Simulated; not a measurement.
# Ag2C2F6Br, r2SCAN: a self-consistent calculation at fixed positions

Program: an electronic-structure code (development build), plane waves with its own PAW datasets. The cell is a crystal's, with a point defect. It was generated, and needn't be a real material.

## Input

Lengths are in Å, energies in eV and positions fractional. Keys for the starting density, mixing and convergence are left out.

```yaml
crystal:
  lattice:
    - [6.076378, -0.027698, 0.083693]
    - [-3.062176, 5.110782, 0.080931]
    - [0.106036, -3.245421, 6.134393]
  atoms:
    - { symbol: Ag, position: [0.9888, 0.015625, 0.987722] }
    - { symbol: Ag, position: [0.497844, 0.9847, 0.475956] }
    - { symbol: C, position: [0.282775, 0.526483, 0.767844] }
    - { symbol: C, position: [0.756447, 0.495307, 0.25721] }
    - { symbol: F, position: [0.507214, 0.467388, 0.718829] }
    - { symbol: F, position: [0.251706, 0.720952, 0.727934] }
    - { symbol: F, position: [0.996382, 0.219066, 0.748274] }
    - { symbol: F, position: [0.517655, 0.535255, 0.257913] }
    - { symbol: F, position: [0.796611, 0.302301, 0.247596] }
    - { symbol: F, position: [0.994765, 0.73931, 0.228453] }
    - { symbol: Br, position: [0.844379, 0.378077, 0.966497] }
kpoints:
  mp_grid: { grid: [4, 4, 3], shift: [0.0, 0.5, 0.5] }
magnetization:
  spin_polarized: false
scf:
  occupations: { method: fermi_dirac }
  lower_state_search: "off"
hamiltonian:
  pseudopotentials: { kind: paw }
  xc: r2scan
total_charge: -2
basis:
  ecutwfc: 500
```

## Result

- Free energy: -23329.9698 eV per cell, -2120.9063 eV per atom (its zero depends on the PAW datasets)
- Energy extrapolated to zero smearing: -23329.8878 eV per cell
- Valence electrons: 97
- k-points at the start of the run: 24
- Spin: not polarised

Electrons near each atom are the smooth valence density's integral over a sphere (radii in Å: Ag 1.40, C 1.06, F 0.96, Br 1.40). The spheres may overlap, only waves up to 11 Å⁻¹ are summed, and the values aren't ionic charges.

| Atom | Electrons |
|---|---|
| Ag 1 | 17.94 |
| Ag 2 | 17.89 |
| C 3 | 4.04 |
| C 4 | 4.92 |
| F 5 | 6.72 |
| F 6 | 6.83 |
| F 7 | 6.79 |
| F 8 | 6.71 |
| F 9 | 7.03 |
| F 10 | 6.88 |
| Br 11 | 6.90 |

Long-wave Fourier components of the smooth valence density, as its integral over the cell times exp(-iG·r), in electrons:

| h k l | d, Å | Re | Im |
|---|---|---|---|
| 0 0 1 | 6.209 | 4.39 | -0.15 |
| 1 0 0 | 5.068 | 3.91 | 6.27 |
| 1 -1 0 | 5.045 | -4.26 | 3.06 |
| 0 1 -1 | 4.852 | -5.66 | -7.00 |
| 1 -1 1 | 4.566 | 8.33 | 4.23 |
| 0 1 0 | 4.563 | 7.25 | -2.35 |
| 1 0 -1 | 4.444 | 18.3 | 3.64 |
| 1 0 1 | 3.555 | 47.7 | 5.77 |
| 1 -1 -1 | 3.482 | 38.4 | -3.27 |
| 0 1 -2 | 3.356 | 38.6 | -8.69 |
| 0 0 2 | 3.104 | -7.97 | 3.33 |
| 0 1 1 | 3.079 | 2.08 | -3.41 |
| 2 -1 0 | 3.037 | 18.4 | 0.30 |
| 1 -1 2 | 3.036 | -5.14 | -0.48 |

This state isn't known to be the ground state.
